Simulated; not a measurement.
# TaF3, PBEsol: a self-consistent calculation at fixed positions

Program: an electronic-structure code (development build), plane waves with its own PAW datasets. The cell is disordered. It was generated, and needn't be a real material.

## Input

Lengths are in Å, energies in eV and positions fractional. Keys for the starting density, mixing and convergence are left out.

```yaml
crystal:
  lattice:
    - [4.095912, 0.019356, -0.21299]
    - [-0.085441, 4.548345, -0.32036]
    - [-0.501677, 0.828808, 3.38292]
  atoms:
    - { symbol: Ta, position: [0.326656, 0.984352, 0.283533] }
    - { symbol: F, position: [0.768046, 0.725256, 0.937798] }
    - { symbol: F, position: [0.884966, 0.243126, 0.629321] }
    - { symbol: F, position: [0.15691, 0.539356, 0.848841] }
kpoints:
  mp_grid: { grid: [5, 4, 5], shift: [0.0, 0.5, 0.0] }
magnetization:
  spin_polarized: false
scf:
  occupations: { method: fermi_dirac }
hamiltonian:
  pseudopotentials: { kind: paw }
  xc: pbesol
basis:
  ecutwfc: 420
```

## Result

- Free energy: -12200.4804 eV per cell, -3050.1201 eV per atom (its zero depends on the PAW datasets)
- Energy extrapolated to zero smearing: -12200.4042 eV per cell
- Valence electrons: 34
- k-points at the start of the run: 50
- Spin: not polarised

Electrons near each atom are the smooth valence density's integral over a sphere (radii in Å: Ta 1.40, F 0.96). The spheres may overlap, only waves up to 11 Å⁻¹ are summed, and the values aren't ionic charges.

| Atom | Electrons |
|---|---|
| Ta 1 | 10.28 |
| F 2 | 6.55 |
| F 3 | 6.54 |
| F 4 | 6.56 |

Long-wave Fourier components of the smooth valence density, as its integral over the cell times exp(-iG·r), in electrons:

| h k l | d, Å | Re | Im |
|---|---|---|---|
| 0 1 0 | 4.493 | 2.08 | 2.37 |
| 1 0 0 | 4.025 | 4.76 | -2.28 |
| 0 0 1 | 3.403 | 3.28 | 4.18 |
| 1 1 0 | 3.033 | -5.88 | -5.08 |
| 0 1 1 | 2.968 | -3.86 | -1.04 |
| 1 -1 0 | 2.964 | -5.66 | 1.07 |
| 1 0 -1 | 2.887 | 6.13 | -7.16 |
| 1 -1 -1 | 2.585 | 14.3 | -0.40 |
| 0 1 -1 | 2.513 | -5.85 | 17.2 |
| 1 0 1 | 2.383 | -4.94 | 7.63 |
| 1 1 -1 | 2.298 | -1.69 | 4.36 |
| 0 2 0 | 2.246 | -0.21 | -2.94 |
| 1 1 1 | 2.232 | -11.6 | 6.23 |
| 0 2 1 | 2.042 | 3.49 | -7.12 |

This state isn't known to be the ground state.
